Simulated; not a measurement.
# Si2C2, PBE: a self-consistent calculation at fixed positions

Program: an electronic-structure code (development build), plane waves with its own PAW datasets. The cell is strained, with displaced atoms. It was generated, and needn't be a real material.

## Input

Lengths are in Å, energies in eV and positions fractional. Keys for the starting density, mixing and convergence are left out.

```yaml
crystal:
  lattice:
    - [-2.337362, 4.371508, 2.238867]
    - [2.254891, -0.037467, 2.231329]
    - [2.214929, 2.123289, 0.002495]
  atoms:
    - { symbol: Si, position: [0.003249, 0.00714, 0.010239] }
    - { symbol: Si, position: [0.508348, 0.49798, 0.995452] }
    - { symbol: C, position: [0.1278, 0.384612, 0.257178] }
    - { symbol: C, position: [0.617507, 0.879473, 0.23618] }
kpoints:
  mp_grid: { grid: [4, 7, 7], shift: [0.5, 0.5, 0.0] }
magnetization:
  spin_polarized: false
scf:
  occupations: { method: fermi_dirac, width: 0.0356 }
  lower_state_search: "off"
hamiltonian:
  pseudopotentials: { kind: paw }
  xc: pbe
basis:
  ecutwfc: 420
```

## Result

- Free energy: -1774.1188 eV per cell, -443.5297 eV per atom (its zero depends on the PAW datasets)
- Energy extrapolated to zero smearing: -1774.1188 eV per cell
- Valence electrons: 16
- k-points at the start of the run: 98
- Spin: not polarised

Electrons near each atom are the smooth valence density's integral over a sphere (radii in Å: Si 1.40, C 1.06). The spheres may overlap, only waves up to 11 Å⁻¹ are summed, and the values aren't ionic charges.

| Atom | Electrons |
|---|---|
| Si 1 | 4.26 |
| Si 2 | 4.38 |
| C 3 | 4.14 |
| C 4 | 4.18 |

Long-wave Fourier components of the smooth valence density, as its integral over the cell times exp(-iG·r), in electrons:

| h k l | d, Å | Re | Im |
|---|---|---|---|
| 1 0 0 | 5.186 | -0.15 | -0.09 |
| 0 1 0 | 2.693 | -0.04 | 0.01 |
| 0 1 1 | 2.679 | 0.26 | 0.15 |
| 1 0 1 | 2.598 | -0.30 | 0.25 |
| 2 0 0 | 2.593 | 1.39 | -4.37 |
| 1 -1 0 | 2.587 | 0.99 | 4.26 |
| 1 1 1 | 2.529 | 1.14 | 4.02 |
| 0 0 1 | 2.525 | 1.19 | -4.11 |
| 1 -1 -1 | 2.254 | -2.68 | -0.13 |
| 1 1 0 | 2.232 | -2.65 | 0.03 |
| 2 0 1 | 2.163 | -2.50 | -0.20 |
| 2 -1 0 | 2.062 | 0.09 | -0.09 |
| 1 0 -1 | 2.042 | -0.09 | 0.07 |
| 2 1 1 | 2.009 | 0.25 | -0.29 |

This state isn't known to be the ground state.
